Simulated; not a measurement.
# As2Rh2La2, HSE06: a self-consistent calculation at fixed positions

Program: an electronic-structure code (development build), plane waves with its own PAW datasets. The cell matches entry 1532308 of the Crystallography Open Database, at 1.039 times its volume per atom.

## Input

Lengths are in Å, energies in eV and positions fractional. Keys for the starting density, mixing and convergence are left out.

```yaml
crystal:
  lattice:
    - [0.0, 4.240747, 0.0]
    - [4.240747, 0.0, 0.0]
    - [2.120374, 2.120374, -7.570954]
  atoms:
    - { symbol: As, position: [0.0, 0.0, 0.0] }
    - { symbol: As, position: [0.75, 0.25, 0.5] }
    - { symbol: Rh, position: [0.16511, 0.16511, 0.66978] }
    - { symbol: Rh, position: [0.91511, 0.41511, 0.16978] }
    - { symbol: La, position: [0.5808, 0.5808, 0.8384] }
    - { symbol: La, position: [0.3308, 0.8308, 0.3384] }
kpoints:
  mp_grid: { grid: [3, 3, 1], shift: [0, 0, 0] }
magnetization:
  spin_polarized: false
scf:
  occupations: { method: fermi_dirac }
hamiltonian:
  pseudopotentials: { kind: paw }
  xc: hse06
basis:
  ecutwfc: 420
```

## Result

The hybrid ran on the mesh above. Its free energy and density were then corrected to a 5×5×3 mesh, by adding the change that a PBE run showed between the two meshes.

- Free energy: -35041.1158 eV per cell, -5840.1860 eV per atom (its zero depends on the PAW datasets)
- Valence electrons: 86
- k-points at the start of the run: 4
- Spin: not polarised

Electrons near each atom are the smooth valence density's integral over a sphere (radii in Å: As 1.40, Rh 1.40, La 1.40). The spheres may overlap, only waves up to 11 Å⁻¹ are summed, and the values aren't ionic charges.

| Atom | Electrons |
|---|---|
| As 1 | 14.32 |
| As 2 | 14.32 |
| Rh 3 | 16.44 |
| Rh 4 | 16.44 |
| La 5 | 8.11 |
| La 6 | 8.11 |

Long-wave Fourier components of the smooth valence density, as its integral over the cell times exp(-iG·r), in electrons:

| h k l | d, Å | Re | Im |
|---|---|---|---|
| 0 1 0 | 4.084 | 4.93 | -21.8 |
| 0 1 1 | 4.084 | 4.93 | 21.8 |
| 1 0 0 | 4.084 | 21.8 | 4.93 |
| 1 0 1 | 4.084 | 21.8 | -4.93 |
| 0 0 2 | 3.785 | 4.56 | -11.5 |
| 0 1 2 | 3.247 | -5.26 | -3.00 |
| 0 1 -1 | 3.247 | -5.26 | 3.00 |
| 1 0 2 | 3.247 | 3.00 | -5.26 |
| 1 0 -1 | 3.247 | 3.00 | 5.26 |
| 1 1 0 | 2.788 | 13.0 | -23.5 |
| 1 1 2 | 2.788 | 13.0 | 23.5 |
| 1 -1 1 | 2.788 | 13.0 | 23.5 |
| 1 -1 -1 | 2.788 | 13.0 | -23.5 |
| 0 1 3 | 2.465 | 24.2 | 5.55 |

This state isn't known to be the ground state.
